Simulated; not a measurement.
# SbNi2Mn, a composed functional: a self-consistent calculation at fixed positions

Program: an electronic-structure code (development build), plane waves with its own PAW datasets. The cell is a known structure type with other elements put in, at an estimated volume. It was generated, and needn't be a real material.

## Input

Lengths are in Å, energies in eV and positions fractional. Keys for the starting density, mixing and convergence are left out.

```yaml
crystal:
  lattice:
    - [0.0, 3.001545, 3.001545]
    - [3.001545, 0.0, 3.001545]
    - [3.001545, 3.001545, 0.0]
  atoms:
    - { symbol: Sb, position: [0.5, 0.5, 0.5] }
    - { symbol: Ni, position: [0.25, 0.25, 0.25] }
    - { symbol: Ni, position: [0.75, 0.75, 0.75] }
    - { symbol: Mn, position: [0.0, 0.0, 0.0] }
kpoints:
  mp_grid: { grid: [3, 3, 3], shift: [0, 0, 0] }
magnetization:
  spin_polarized: false
scf:
  occupations: { method: gaussian, width: 0.1007 }
hamiltonian:
  pseudopotentials: { kind: paw }
  xc: { exchange: pbesol, correlation: pbesol, exx: { coeff: 0.255 } }
basis:
  ecutwfc: 420
```

## Result

The hybrid ran on the mesh above. Its free energy and density were then corrected to a 5×5×5 mesh, by adding the change that a PBEsol run showed between the two meshes.

- Free energy: -21933.4856 eV per cell, -5483.3714 eV per atom (its zero depends on the PAW datasets)
- Valence electrons: 66
- k-points at the start of the run: 4
- Spin: not polarised

Electrons near each atom are the smooth valence density's integral over a sphere (radii in Å: Sb 1.40, Ni 1.38, Mn 1.40). The spheres may overlap, only waves up to 11 Å⁻¹ are summed, and the values aren't ionic charges.

| Atom | Electrons |
|---|---|
| Sb 1 | 13.39 |
| Ni 2 | 17.96 |
| Ni 3 | 17.96 |
| Mn 4 | 14.59 |

Long-wave Fourier components of the smooth valence density, as its integral over the cell times exp(-iG·r), in electrons:

| h k l | d, Å | Re | Im |
|---|---|---|---|
| 0 0 1 | 3.466 | 1.44 | 0.00 |
| 0 1 0 | 3.466 | 1.44 | 0.00 |
| 1 0 0 | 3.466 | 1.44 | 0.00 |
| 1 1 1 | 3.466 | 1.44 | 0.00 |
| 0 1 1 | 3.002 | -8.17 | 0.00 |
| 1 0 1 | 3.002 | -8.17 | 0.00 |
| 1 1 0 | 3.002 | -8.17 | 0.00 |
| 0 1 -1 | 2.122 | 36.3 | 0.00 |
| 1 0 -1 | 2.122 | 36.3 | 0.00 |
| 1 1 2 | 2.122 | 36.3 | 0.00 |
| 1 2 1 | 2.122 | 36.3 | 0.00 |
| 1 -1 0 | 2.122 | 36.3 | 0.00 |
| 2 1 1 | 2.122 | 36.3 | 0.00 |
| 0 1 2 | 1.810 | 1.52 | 0.00 |

This state isn't known to be the ground state.
